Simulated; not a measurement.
# Ba2Zn2P2F2, PBE with spin-orbit coupling: a self-consistent calculation at fixed positions

Program: an electronic-structure code (development build), plane waves with its own PAW datasets. The cell is strained, with displaced atoms. It was generated, and needn't be a real material.

## Input

Lengths are in Å, energies in eV and positions fractional. Keys for the starting density, mixing and convergence are left out.

```yaml
crystal:
  lattice:
    - [4.300592, -0.05089, 0.048822]
    - [-0.05089, 4.359292, -0.042183]
    - [0.111091, -0.095984, 9.540879]
  atoms:
    - { symbol: Ba, position: [0.223913, 0.210805, 0.329357] }
    - { symbol: Ba, position: [0.790527, 0.704584, 0.661431] }
    - { symbol: Zn, position: [0.253144, 0.737085, 0.9837] }
    - { symbol: Zn, position: [0.708227, 0.21422, 0.995024] }
    - { symbol: P, position: [0.785433, 0.728403, 0.124292] }
    - { symbol: P, position: [0.231451, 0.316857, 0.873268] }
    - { symbol: F, position: [0.174801, 0.703854, 0.507249] }
    - { symbol: F, position: [0.750659, 0.246218, 0.527733] }
kpoints:
  mp_grid: { grid: [4, 4, 2], shift: [0.5, 0.0, 0.5] }
magnetization:
  noncollinear: true
  spin_orbit: true
scf:
  occupations: { method: methfessel_paxton, width: 0.0962 }
hamiltonian:
  pseudopotentials: { kind: paw_fr }
  xc: pbe
basis:
  ecutwfc: 420
```

## Result

- Free energy: -21682.8721 eV per cell, -2710.3590 eV per atom (its zero depends on the PAW datasets)
- Energy extrapolated to zero smearing: -21682.8721 eV per cell
- Valence electrons: 68
- k-points at the start of the run: 16
- Spin: spinor wavefunctions, with every site's spin moment under 0.01 μB

Electrons near each atom are the smooth valence density's integral over a sphere (radii in Å: Ba 1.40, Zn 1.40, P 1.39, F 0.96). The spheres may overlap, only waves up to 11 Å⁻¹ are summed, and the values aren't ionic charges.

| Atom | Electrons |
|---|---|
| Ba 1 | 7.31 |
| Ba 2 | 7.49 |
| Zn 3 | 11.54 |
| Zn 4 | 11.30 |
| P 5 | 4.49 |
| P 6 | 4.71 |
| F 7 | 6.74 |
| F 8 | 6.71 |

Long-wave Fourier components of the smooth valence density, as its integral over the cell times exp(-iG·r), in electrons:

| h k l | d, Å | Re | Im |
|---|---|---|---|
| 0 0 1 | 9.538 | 6.96 | 2.88 |
| 0 0 2 | 4.769 | 26.4 | -0.55 |
| 0 1 0 | 4.358 | -2.25 | 0.18 |
| 1 0 0 | 4.299 | 3.57 | 0.29 |
| 0 1 -1 | 3.993 | 6.50 | 3.33 |
| 1 0 1 | 3.953 | -10.6 | -0.96 |
| 0 1 1 | 3.935 | -2.36 | -2.73 |
| 1 0 -1 | 3.886 | -1.25 | -1.29 |
| 0 1 -2 | 3.248 | -8.28 | -0.75 |
| 1 0 2 | 3.230 | 13.0 | -0.37 |
| 0 1 2 | 3.186 | 7.32 | 1.70 |
| 0 0 3 | 3.179 | 11.0 | 7.66 |
| 1 0 -2 | 3.158 | -13.6 | 1.55 |
| 1 -1 0 | 3.096 | -17.9 | -2.14 |

This state isn't known to be the ground state.
